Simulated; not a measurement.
# Cu8Cd4, a composed functional: a self-consistent calculation at fixed positions

Program: an electronic-structure code (development build), plane waves with its own PAW datasets. The cell is a known structure type with other elements put in, at an estimated volume. It was generated, and needn't be a real material.

## Input

Lengths are in Å, energies in eV and positions fractional. Keys for the starting density, mixing and convergence are left out.

```yaml
crystal:
  lattice:
    - [5.184382, 0.0, 0.0]
    - [-2.592191, 4.489811, 0.0]
    - [0.0, 0.0, 8.435179]
  atoms:
    - { symbol: Cu, position: [0.83031, 0.66062, 0.25] }
    - { symbol: Cu, position: [0.16969, 0.83031, 0.75] }
    - { symbol: Cu, position: [0.33938, 0.16969, 0.25] }
    - { symbol: Cu, position: [0.16969, 0.33938, 0.75] }
    - { symbol: Cu, position: [0.83031, 0.16969, 0.25] }
    - { symbol: Cu, position: [0.66062, 0.83031, 0.75] }
    - { symbol: Cu, position: [0.0, 0.0, 0.0] }
    - { symbol: Cu, position: [0.0, 0.0, 0.5] }
    - { symbol: Cd, position: [0.3333, 0.6667, 0.06161] }
    - { symbol: Cd, position: [0.6666, 0.3333, 0.56161] }
    - { symbol: Cd, position: [0.3333, 0.6667, 0.43839] }
    - { symbol: Cd, position: [0.6667, 0.3334, 0.93839] }
kpoints:
  mp_grid: { grid: [4, 4, 2], shift: [0.0, 0.0, 0.0] }
magnetization:
  spin_polarized: false
scf:
  occupations: { method: fermi_dirac }
  lower_state_search: "off"
hamiltonian:
  pseudopotentials: { kind: paw }
  xc: { exchange: slater, correlation: vwn5 }
basis:
  ecutwfc: 420
```

## Result

- Free energy: -84919.7945 eV per cell, -7076.6495 eV per atom (its zero depends on the PAW datasets)
- Energy extrapolated to zero smearing: -84919.6850 eV per cell
- Valence electrons: 232
- k-points at the start of the run: 14
- Spin: not polarised

Electrons near each atom are the smooth valence density's integral over a sphere (radii in Å: Cu 1.40, Cd 1.40). The spheres may overlap, only waves up to 11 Å⁻¹ are summed, and the values aren't ionic charges.

| Atom | Electrons |
|---|---|
| Cu 1 | 18.45 |
| Cu 2 | 18.45 |
| Cu 3 | 18.45 |
| Cu 4 | 18.45 |
| Cu 5 | 18.45 |
| Cu 6 | 18.45 |
| Cu 7 | 18.48 |
| Cu 8 | 18.48 |
| Cd 9 | 18.69 |
| Cd 10 | 18.69 |
| Cd 11 | 18.69 |
| Cd 12 | 18.69 |

Long-wave Fourier components of the smooth valence density, as its integral over the cell times exp(-iG·r), in electrons:

| h k l | d, Å | Re | Im |
|---|---|---|---|
| 0 1 0 | 4.490 | 15.0 | 0.01 |
| 1 0 0 | 4.490 | 15.0 | -0.01 |
| 1 -1 0 | 4.490 | 15.0 | -0.01 |
| 0 0 2 | 4.218 | -19.8 | 0.00 |
| 0 1 1 | 3.963 | -8.76 | 0.00 |
| 0 1 -1 | 3.963 | 8.74 | 0.01 |
| 1 0 1 | 3.963 | 8.76 | 0.00 |
| 1 0 -1 | 3.963 | -8.74 | 0.01 |
| 1 -1 1 | 3.963 | -8.75 | 0.01 |
| 1 -1 -1 | 3.963 | 8.75 | -0.01 |
| 0 1 2 | 3.074 | -2.89 | 0.00 |
| 0 1 -2 | 3.074 | -2.88 | 0.01 |
| 1 0 2 | 3.074 | -2.89 | 0.00 |
| 1 0 -2 | 3.074 | -2.88 | -0.01 |

This state isn't known to be the ground state.
